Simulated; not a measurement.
# ErIr5, r2SCAN: a self-consistent calculation at fixed positions

Program: an electronic-structure code (development build), plane waves with its own PAW datasets. The cell is a known structure type with other elements put in, then strained and with its atoms displaced. It was generated, and needn't be a real material.

## Input

Lengths are in Å, energies in eV and positions fractional. Keys for the starting density, mixing and convergence are left out.

```yaml
crystal:
  lattice:
    - [5.225735, -0.004365, 0.034727]
    - [-2.616647, 4.551935, 0.03023]
    - [0.028298, 0.044783, 4.246058]
  atoms:
    - { symbol: Er, position: [0.988805, 0.006288, 0.018696] }
    - { symbol: Ir, position: [0.358102, 0.683015, 0.978385] }
    - { symbol: Ir, position: [0.732814, 0.31916, 0.961742] }
    - { symbol: Ir, position: [0.492839, 0.995544, 0.472046] }
    - { symbol: Ir, position: [0.463543, 0.450875, 0.490271] }
    - { symbol: Ir, position: [0.993358, 0.481759, 0.523622] }
kpoints:
  mp_grid: { grid: [4, 4, 4], shift: [0.5, 0.5, 0.5] }
magnetization:
  spin_polarized: false
scf:
  occupations: { method: cold, width: 0.0322 }
  lower_state_search: standard
hamiltonian:
  pseudopotentials: { kind: paw }
  xc: r2scan
basis:
  ecutwfc: 500
```

## Result

- Free energy: -71839.8971 eV per cell, -11973.3162 eV per atom (its zero depends on the PAW datasets)
- Energy extrapolated to zero smearing: -71839.8971 eV per cell
- Valence electrons: 107
- k-points at the start of the run: 32
- Spin: not polarised

Electrons near each atom are the smooth valence density's integral over a sphere (radii in Å: Er 1.40, Ir 1.40). The spheres may overlap, only waves up to 11 Å⁻¹ are summed, and the values aren't ionic charges.

| Atom | Electrons |
|---|---|
| Er 1 | 20.05 |
| Ir 2 | 16.26 |
| Ir 3 | 16.56 |
| Ir 4 | 16.38 |
| Ir 5 | 16.22 |
| Ir 6 | 16.60 |

Long-wave Fourier components of the smooth valence density, as its integral over the cell times exp(-iG·r), in electrons:

| h k l | d, Å | Re | Im |
|---|---|---|---|
| 0 1 0 | 4.549 | -5.74 | -5.82 |
| 1 -1 0 | 4.535 | -12.9 | 6.67 |
| 1 0 0 | 4.527 | -4.91 | 1.06 |
| 0 0 1 | 4.245 | 4.37 | 1.62 |
| 0 1 1 | 3.137 | 17.1 | -2.42 |
| 1 0 1 | 3.131 | 15.7 | 6.51 |
| 1 -1 1 | 3.101 | 11.4 | 1.02 |
| 1 -1 -1 | 3.097 | 11.4 | 10.7 |
| 0 1 -1 | 3.072 | 15.0 | 9.64 |
| 1 0 -1 | 3.063 | 18.5 | 4.33 |
| 1 -2 0 | 2.625 | 20.3 | -0.65 |
| 1 1 0 | 2.621 | 19.8 | -2.17 |
| 2 -1 0 | 2.613 | 17.7 | -6.68 |
| 0 2 0 | 2.275 | 22.0 | 5.25 |

This state isn't known to be the ground state.
